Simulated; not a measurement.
# NbCsS2, r2SCAN: a self-consistent calculation at fixed positions

Program: an electronic-structure code (development build), plane waves with its own PAW datasets. The cell is a known structure type with other elements put in, then strained and with its atoms displaced. It was generated, and needn't be a real material.

## Input

Lengths are in Å, energies in eV and positions fractional. Keys for the starting density, mixing and convergence are left out.

```yaml
crystal:
  lattice:
    - [3.957949, 0.003367, -0.000937]
    - [-1.976058, 3.447859, 0.014593]
    - [-1.979764, 1.178848, 7.617555]
  atoms:
    - { symbol: Nb, position: [0.500255, 0.617311, 0.49174] }
    - { symbol: Cs, position: [0.035435, 0.026128, 0.945549] }
    - { symbol: S, position: [0.211572, 0.728056, 0.685116] }
    - { symbol: S, position: [0.757493, 0.231363, 0.317214] }
kpoints:
  mp_grid: { grid: [5, 5, 3], shift: [0.5, 0.0, 0.0] }
magnetization:
  spin_polarized: false
scf:
  occupations: { method: fermi_dirac }
  lower_state_search: "off"
hamiltonian:
  pseudopotentials: { kind: paw }
  xc: r2scan
basis:
  ecutwfc: 500
```

## Result

- Free energy: -12064.5474 eV per cell, -3016.1368 eV per atom (its zero depends on the PAW datasets)
- Energy extrapolated to zero smearing: -12064.5146 eV per cell
- Valence electrons: 34
- k-points at the start of the run: 38
- Spin: not polarised

Electrons near each atom are the smooth valence density's integral over a sphere (radii in Å: Nb 1.40, Cs 1.40, S 1.32). The spheres may overlap, only waves up to 11 Å⁻¹ are summed, and the values aren't ionic charges.

| Atom | Electrons |
|---|---|
| Nb 1 | 11.20 |
| Cs 2 | 6.76 |
| S 3 | 5.49 |
| S 4 | 5.40 |

Long-wave Fourier components of the smooth valence density, as its integral over the cell times exp(-iG·r), in electrons:

| h k l | d, Å | Re | Im |
|---|---|---|---|
| 0 0 1 | 7.612 | -8.87 | 1.91 |
| 0 0 2 | 3.806 | 6.60 | 3.66 |
| 0 1 0 | 3.407 | -1.95 | 4.63 |
| 1 0 0 | 3.399 | -3.03 | -0.74 |
| 1 -1 -1 | 3.395 | -0.61 | -6.35 |
| 0 1 1 | 3.309 | 3.61 | -4.85 |
| 1 0 -1 | 3.287 | 4.50 | -2.91 |
| 1 -1 0 | 3.281 | 2.87 | 5.01 |
| 1 0 1 | 2.948 | 13.7 | 1.03 |
| 1 -1 -2 | 2.946 | 11.3 | 1.95 |
| 0 1 -1 | 2.942 | 11.8 | -5.45 |
| 0 1 2 | 2.763 | 0.61 | 5.29 |
| 1 0 -2 | 2.741 | -1.72 | -0.90 |
| 1 -1 1 | 2.737 | 0.40 | -3.84 |

This state isn't known to be the ground state.
